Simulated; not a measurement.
# Cd4Tl3IrSb4, BLYP: a self-consistent calculation at fixed positions

Program: an electronic-structure code (development build), plane waves with its own PAW datasets. The cell is a crystal's, with a point defect. It was generated, and needn't be a real material.

## Input

Lengths are in Å, energies in eV and positions fractional. Keys for the starting density, mixing and convergence are left out.

```yaml
crystal:
  lattice:
    - [7.923966, -0.053318, -0.022747]
    - [-0.031852, 4.757496, 0.009898]
    - [-0.023685, 0.017252, 8.300701]
  atoms:
    - { symbol: Cd, position: [0.825038, 0.759777, 0.392955] }
    - { symbol: Cd, position: [0.65462, 0.251812, 0.925607] }
    - { symbol: Cd, position: [0.343519, 0.74951, 0.101474] }
    - { symbol: Cd, position: [0.125425, 0.258165, 0.582142] }
    - { symbol: Tl, position: [0.506967, 0.749594, 0.673977] }
    - { symbol: Ir, position: [0.017617, 0.254941, 0.147404] }
    - { symbol: Tl, position: [0.976326, 0.725944, 0.821525] }
    - { symbol: Tl, position: [0.533381, 0.255079, 0.344323] }
    - { symbol: Sb, position: [0.679591, 0.76713, 0.085828] }
    - { symbol: Sb, position: [0.790805, 0.270589, 0.59071] }
    - { symbol: Sb, position: [0.192359, 0.7243, 0.416019] }
    - { symbol: Sb, position: [0.315588, 0.254372, 0.891328] }
kpoints:
  mp_grid: { grid: [3, 4, 2], shift: [0.5, 0.0, 0.5] }
magnetization:
  spin_polarized: false
scf:
  occupations: { method: fermi_dirac }
  lower_state_search: "off"
hamiltonian:
  pseudopotentials: { kind: paw }
  xc: blyp
basis:
  ecutwfc: 420
```

## Result

- Free energy: -105456.8667 eV per cell, -8788.0722 eV per atom (its zero depends on the PAW datasets)
- Energy extrapolated to zero smearing: -105456.7382 eV per cell
- Valence electrons: 196
- k-points at the start of the run: 12
- Spin: not polarised

Electrons near each atom are the smooth valence density's integral over a sphere (radii in Å: Cd 1.40, Tl 1.40, Ir 1.40, Sb 1.40). The spheres may overlap, only waves up to 11 Å⁻¹ are summed, and the values aren't ionic charges.

| Atom | Electrons |
|---|---|
| Cd 1 | 18.79 |
| Cd 2 | 18.90 |
| Cd 3 | 18.80 |
| Cd 4 | 18.89 |
| Tl 5 | 11.28 |
| Ir 6 | 15.47 |
| Tl 7 | 11.25 |
| Tl 8 | 11.30 |
| Sb 9 | 13.25 |
| Sb 10 | 13.27 |
| Sb 11 | 13.15 |
| Sb 12 | 13.14 |

Long-wave Fourier components of the smooth valence density, as its integral over the cell times exp(-iG·r), in electrons:

| h k l | d, Å | Re | Im |
|---|---|---|---|
| 0 0 1 | 8.300 | 2.48 | -4.39 |
| 1 0 0 | 7.923 | 1.87 | 6.45 |
| 1 0 -1 | 5.748 | -25.0 | 0.15 |
| 1 0 1 | 5.715 | -25.0 | -2.59 |
| 0 1 0 | 4.757 | -4.79 | -4.08 |
| 0 0 2 | 4.150 | 25.6 | -4.11 |
| 0 1 1 | 4.135 | 27.4 | -4.64 |
| 0 1 -1 | 4.120 | -22.1 | 0.22 |
| 1 -1 0 | 4.103 | -3.29 | 9.75 |
| 1 1 0 | 4.055 | -2.31 | -4.26 |
| 2 0 0 | 3.962 | -15.4 | -9.89 |
| 1 -1 -1 | 3.688 | -13.1 | 0.40 |
| 1 0 -2 | 3.685 | 12.0 | 8.21 |
| 1 -1 1 | 3.669 | -1.49 | 0.62 |

This state isn't known to be the ground state.
